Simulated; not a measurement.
# NLi3, BLYP: a self-consistent calculation at fixed positions

Program: an electronic-structure code (development build), plane waves with its own PAW datasets. The cell matches entry 1544904 of the Crystallography Open Database, at 1.049 times its volume per atom.

## Input

Lengths are in Å, energies in eV and positions fractional. Keys for the starting density, mixing and convergence are left out.

```yaml
crystal:
  lattice:
    - [1.855444, 3.213718, 0.0]
    - [-1.855444, 3.213718, 0.0]
    - [0.0, 0.0, 3.928339]
  atoms:
    - { symbol: "N", position: [0.0, 0.0, 0.0] }
    - { symbol: Li, position: [0.0, 0.0, 0.5] }
    - { symbol: Li, position: [0.33333, 0.33334, 0.0] }
    - { symbol: Li, position: [0.66667, 0.66666, 0.0] }
kpoints:
  mp_grid: { grid: [6, 6, 5], shift: [0.0, 0.0, 0.5] }
magnetization:
  spin_polarized: false
scf:
  occupations: { method: fermi_dirac }
  lower_state_search: "off"
hamiltonian:
  pseudopotentials: { kind: paw }
  xc: blyp
basis:
  ecutwfc: 420
```

## Result

- Free energy: -1002.4679 eV per cell, -250.6170 eV per atom (its zero depends on the PAW datasets)
- Energy extrapolated to zero smearing: -1002.4678 eV per cell
- Valence electrons: 14
- k-points at the start of the run: 21
- Spin: not polarised

Electrons near each atom are the smooth valence density's integral over a sphere (radii in Å: N 1.02, Li 1.40). The spheres may overlap, only waves up to 11 Å⁻¹ are summed, and the values aren't ionic charges.

| Atom | Electrons |
|---|---|
| N 1 | 4.75 |
| Li 2 | 3.23 |
| Li 3 | 3.19 |
| Li 4 | 3.19 |

Long-wave Fourier components of the smooth valence density, as its integral over the cell times exp(-iG·r), in electrons:

| h k l | d, Å | Re | Im |
|---|---|---|---|
| 0 0 1 | 3.928 | 6.58 | 0.00 |
| 0 1 0 | 3.214 | 3.85 | 0.00 |
| 1 0 0 | 3.214 | 3.85 | 0.00 |
| 1 1 0 | 3.214 | 3.85 | 0.00 |
| 0 1 1 | 2.487 | -0.54 | 0.00 |
| 0 1 -1 | 2.487 | -0.54 | 0.00 |
| 1 0 1 | 2.487 | -0.54 | 0.00 |
| 1 0 -1 | 2.487 | -0.54 | 0.00 |
| 1 1 1 | 2.487 | -0.54 | 0.00 |
| 1 1 -1 | 2.487 | -0.54 | 0.00 |
| 0 0 2 | 1.964 | 6.34 | 0.00 |
| 1 -1 0 | 1.855 | 5.95 | 0.00 |
| 1 2 0 | 1.855 | 5.95 | 0.00 |
| 2 1 0 | 1.855 | 5.95 | 0.00 |

This state isn't known to be the ground state.
